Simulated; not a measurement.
# Na2V2O4, PBEsol with spin-orbit coupling: a self-consistent calculation at fixed positions

Program: an electronic-structure code (development build), plane waves with its own PAW datasets. The cell is a known structure type with other elements put in, at an estimated volume. It was generated, and needn't be a real material.

## Input

Lengths are in Å, energies in eV and positions fractional. Keys for the starting density, mixing and convergence are left out.

```yaml
crystal:
  lattice:
    - [1.417906, 2.455884, 0.0]
    - [-1.417906, 2.455884, 0.0]
    - [0.0, -3.274512, 10.467842]
  atoms:
    - { symbol: Na, position: [0.0, 0.0, 0.0] }
    - { symbol: Na, position: [0.0, 0.0, 0.5] }
    - { symbol: V, position: [0.5, 0.5, 0.25], spin: 2, spin_axis: [-0.03272, 0.60653, 0.79439] }
    - { symbol: V, position: [0.5, 0.5, 0.75], spin: 2, spin_axis: [-0.03272, 0.60653, 0.79439] }
    - { symbol: O, position: [0.228, 0.228, 0.342] }
    - { symbol: O, position: [0.228, 0.228, 0.842] }
    - { symbol: O, position: [0.772, 0.772, 0.158] }
    - { symbol: O, position: [0.772, 0.772, 0.658] }
kpoints:
  mp_grid: { grid: [7, 7, 2], shift: [0.0, 0.0, 0.5] }
magnetization:
  noncollinear: true
  spin_orbit: true
scf:
  occupations: { method: fermi_dirac, width: 0.1302 }
hamiltonian:
  pseudopotentials: { kind: paw_fr }
  xc: pbesol
basis:
  ecutwfc: 420
```

## Result

- Free energy: -10971.0993 eV per cell, -1371.3874 eV per atom (its zero depends on the PAW datasets)
- Energy extrapolated to zero smearing: -10970.9450 eV per cell
- Valence electrons: 68
- k-points at the start of the run: 49
- Spin: spinor wavefunctions
- Total spin moment of the cell: about (0.0, 0.3, 3.2) μB

Electrons near each atom are the smooth valence density's integral over a sphere (radii in Å: Na 1.40, V 1.40, O 0.95). The spheres may overlap, only waves up to 11 Å⁻¹ are summed, and the values aren't ionic charges. The spin moments are the program's own, under a smooth weight round each atom that overlaps its neighbours', so an atom can show some of a neighbour's spin and they needn't add up to the total.

| Atom | Electrons | Spin moment (x, y, z), μB |
|---|---|---|
| Na 1 | 8.66 | 0.00, 0.00, 0.02 |
| Na 2 | 8.66 | 0.00, 0.00, 0.02 |
| V 3 | 14.06 | -0.01, 0.11, 1.29 |
| V 4 | 14.06 | -0.01, 0.11, 1.29 |
| O 5 | 5.86 | 0.00, 0.03, 0.31 |
| O 6 | 5.86 | 0.00, 0.03, 0.31 |
| O 7 | 5.86 | 0.00, 0.03, 0.31 |
| O 8 | 5.86 | 0.00, 0.03, 0.31 |

Long-wave Fourier components of the smooth valence density, as its integral over the cell times exp(-iG·r), in electrons:

| h k l | d, Å | Re | Im |
|---|---|---|---|
| 0 0 2 | 5.234 | -14.9 | 0.00 |
| 0 0 4 | 2.617 | 16.3 | 0.00 |
| 0 1 0 | 2.426 | 0.07 | 0.00 |
| 1 0 0 | 2.426 | 0.07 | 0.00 |
| 1 1 -2 | 2.426 | 0.07 | 0.00 |
| 0 1 -2 | 2.344 | 11.3 | 0.00 |
| 1 0 -2 | 2.344 | 11.3 | 0.00 |
| 1 1 0 | 2.344 | 11.3 | 0.00 |
| 0 1 2 | 2.082 | 34.0 | 0.00 |
| 1 0 2 | 2.082 | 34.0 | 0.00 |
| 1 1 -4 | 2.082 | 34.0 | 0.00 |
| 0 1 -4 | 1.935 | 6.68 | 0.00 |
| 1 0 -4 | 1.935 | 6.68 | 0.00 |
| 1 1 2 | 1.935 | 6.68 | 0.00 |

This state isn't known to be the ground state.
